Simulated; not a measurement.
# DyPt3, PBE: a self-consistent calculation at fixed positions

Program: an electronic-structure code (development build), plane waves with its own PAW datasets. The cell is a known structure type with other elements put in, then strained and with its atoms displaced. It was generated, and needn't be a real material.

## Input

Lengths are in Å, energies in eV and positions fractional. Keys for the starting density, mixing and convergence are left out.

```yaml
crystal:
  lattice:
    - [4.066538, -0.001543, 0.088675]
    - [-0.001543, 4.18934, 0.037312]
    - [0.088675, 0.037312, 4.040967]
  atoms:
    - { symbol: Dy, position: [0.001293, 0.008555, 0.997818] }
    - { symbol: Pt, position: [0.99303, 0.504383, 0.519308] }
    - { symbol: Pt, position: [0.495751, 0.009172, 0.500932] }
    - { symbol: Pt, position: [0.499048, 0.515763, 0.985276] }
kpoints:
  mp_grid: { grid: [5, 4, 5], shift: [0.5, 0.5, 0.5] }
magnetization:
  spin_polarized: false
scf:
  occupations: { method: fermi_dirac }
  lower_state_search: "off"
hamiltonian:
  pseudopotentials: { kind: paw }
  xc: pbe
basis:
  ecutwfc: 420
```

## Result

- Free energy: -48173.9212 eV per cell, -12043.4803 eV per atom (its zero depends on the PAW datasets)
- Energy extrapolated to zero smearing: -48173.4868 eV per cell
- Valence electrons: 74
- k-points at the start of the run: 50
- Spin: not polarised

Electrons near each atom are the smooth valence density's integral over a sphere (radii in Å: Dy 1.40, Pt 1.40). The spheres may overlap, only waves up to 11 Å⁻¹ are summed, and the values aren't ionic charges.

| Atom | Electrons |
|---|---|
| Dy 1 | 18.16 |
| Pt 2 | 17.01 |
| Pt 3 | 17.00 |
| Pt 4 | 17.00 |

Long-wave Fourier components of the smooth valence density, as the integral over the cell of the density times exp(-iG·r), in electrons:

| h k l | d, Å | Re | Im |
|---|---|---|---|
| 0 1 0 | 4.189 | 1.67 | 0.12 |
| 1 0 0 | 4.064 | 1.63 | 0.02 |
| 0 0 1 | 4.038 | 1.68 | 3.17 |
| 0 1 1 | 2.934 | 1.70 | -1.32 |
| 1 0 1 | 2.929 | 1.90 | 0.08 |
| 1 -1 0 | 2.919 | 1.80 | 0.03 |
| 1 1 0 | 2.915 | 1.74 | -1.60 |
| 0 1 -1 | 2.881 | 1.94 | 2.68 |
| 1 0 -1 | 2.804 | 2.01 | -0.74 |
| 1 1 1 | 2.414 | 35.9 | -1.72 |
| 1 -1 1 | 2.387 | 35.3 | 2.49 |
| 1 -1 -1 | 2.345 | 34.5 | 2.73 |
| 1 1 -1 | 2.315 | 33.9 | -1.34 |
| 0 2 0 | 2.094 | 29.5 | -3.50 |

This state isn't known to be the ground state. Spin polarisation was switched off, and a magnetic state may lie much lower.
